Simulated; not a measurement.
# AlPr, PBE: a self-consistent calculation at fixed positions

Program: an electronic-structure code (development build), plane waves with its own PAW datasets. The cell is a known structure type with other elements put in, then strained and with its atoms displaced. It was generated, and needn't be a real material.

## Input

Lengths are in Å, energies in eV and positions fractional. Keys for the starting density, mixing and convergence are left out.

```yaml
crystal:
  lattice:
    - [3.711989, 0.074501, 0.040102]
    - [0.074501, 3.634732, 0.023762]
    - [0.040102, 0.023762, 3.648272]
  atoms:
    - { symbol: Al, position: [0.0098, 0.01562, 0.990406] }
    - { symbol: Pr, position: [0.488197, 0.499035, 0.470802] }
kpoints:
  mp_grid: { grid: [5, 5, 5], shift: [0.5, 0.0, 0.0] }
magnetization:
  spin_polarized: false
scf:
  occupations: { method: fermi_dirac }
  lower_state_search: "off"
hamiltonian:
  pseudopotentials: { kind: paw }
  xc: pbe
basis:
  ecutwfc: 420
```

## Result

- Free energy: -7472.1922 eV per cell, -3736.0961 eV per atom (its zero depends on the PAW datasets)
- Energy extrapolated to zero smearing: -7471.9851 eV per cell
- Valence electrons: 16
- k-points at the start of the run: 63
- Spin: not polarised

Electrons near each atom are the smooth valence density's integral over a sphere (radii in Å: Al 1.40, Pr 1.40). The spheres may overlap, only waves up to 11 Å⁻¹ are summed, and the values aren't ionic charges.

| Atom | Electrons |
|---|---|
| Al 1 | 2.01 |
| Pr 2 | 10.49 |

Long-wave Fourier components of the smooth valence density, as its integral over the cell times exp(-iG·r), in electrons:

| h k l | d, Å | Re | Im |
|---|---|---|---|
| 1 0 0 | 3.709 | -6.17 | -0.62 |
| 0 0 1 | 3.647 | -5.98 | -1.25 |
| 0 1 0 | 3.632 | -6.08 | -0.15 |
| 1 1 0 | 2.649 | 4.76 | 0.32 |
| 1 0 1 | 2.629 | 4.55 | 1.14 |
| 0 1 1 | 2.590 | 4.47 | 0.81 |
| 1 0 -1 | 2.573 | 4.45 | -0.49 |
| 0 1 -1 | 2.558 | 4.36 | -0.78 |
| 1 -1 0 | 2.544 | 4.36 | 0.29 |
| 1 1 1 | 2.169 | -3.10 | -0.80 |
| 1 1 -1 | 2.119 | -3.04 | 0.33 |
| 1 -1 1 | 2.093 | -2.89 | -0.72 |
| 1 -1 -1 | 2.081 | -2.92 | 0.33 |
| 2 0 0 | 1.855 | 1.75 | 0.30 |

This state isn't known to be the ground state.
